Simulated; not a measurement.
# Sr2Ag2Fe2, r2SCAN: a self-consistent calculation at fixed positions

Program: an electronic-structure code (development build), plane waves with its own PAW datasets. The cell is a known structure type with other elements put in, at an estimated volume. It was generated, and needn't be a real material.

## Input

Lengths are in Å, energies in eV and positions fractional. Keys for the starting density, mixing and convergence are left out.

```yaml
crystal:
  lattice:
    - [4.341533, 0.0, 0.0]
    - [-2.170766, 3.759878, 0.0]
    - [0.0, 0.0, 7.947813]
  atoms:
    - { symbol: Sr, position: [0.0, 0.0, 0.0] }
    - { symbol: Sr, position: [0.0, 0.0, 0.5] }
    - { symbol: Ag, position: [0.3333, 0.6667, 0.75] }
    - { symbol: Ag, position: [0.6666, 0.3333, 0.25] }
    - { symbol: Fe, position: [0.3333, 0.6667, 0.25] }
    - { symbol: Fe, position: [0.6666, 0.3333, 0.75] }
kpoints:
  mp_grid: { grid: [5, 5, 3], shift: [0.0, 0.0, 0.5] }
magnetization:
  spin_polarized: false
scf:
  occupations: { method: fermi_dirac }
  lower_state_search: "off"
hamiltonian:
  pseudopotentials: { kind: paw }
  xc: r2scan
basis:
  ecutwfc: 500
```

## Result

- Free energy: -31284.2126 eV per cell, -5214.0354 eV per atom (its zero depends on the PAW datasets)
- Energy extrapolated to zero smearing: -31283.9711 eV per cell
- Valence electrons: 90
- k-points at the start of the run: 18
- Spin: not polarised

Electrons near each atom are the smooth valence density's integral over a sphere (radii in Å: Sr 1.40, Ag 1.40, Fe 1.40). The spheres may overlap, only waves up to 11 Å⁻¹ are summed, and the values aren't ionic charges.

| Atom | Electrons |
|---|---|
| Sr 1 | 8.13 |
| Sr 2 | 8.13 |
| Ag 3 | 18.29 |
| Ag 4 | 18.29 |
| Fe 5 | 15.55 |
| Fe 6 | 15.55 |

Long-wave Fourier components of the smooth valence density, as its integral over the cell times exp(-iG·r), in electrons:

| h k l | d, Å | Re | Im |
|---|---|---|---|
| 0 0 2 | 3.974 | -43.7 | 0.00 |
| 0 1 0 | 3.760 | -15.6 | 0.00 |
| 1 -1 0 | 3.760 | -15.6 | -0.01 |
| 1 0 0 | 3.760 | -15.6 | -0.01 |
| 0 1 1 | 3.399 | -2.53 | 0.00 |
| 0 1 -1 | 3.399 | 2.53 | 0.00 |
| 1 -1 1 | 3.399 | -2.53 | 0.00 |
| 1 -1 -1 | 3.399 | 2.53 | 0.00 |
| 1 0 1 | 3.399 | 2.53 | 0.00 |
| 1 0 -1 | 3.399 | -2.53 | 0.00 |
| 0 1 2 | 2.731 | 30.7 | 0.00 |
| 0 1 -2 | 2.731 | 30.7 | 0.00 |
| 1 -1 2 | 2.731 | 30.7 | 0.01 |
| 1 -1 -2 | 2.731 | 30.7 | 0.01 |

This state isn't known to be the ground state.
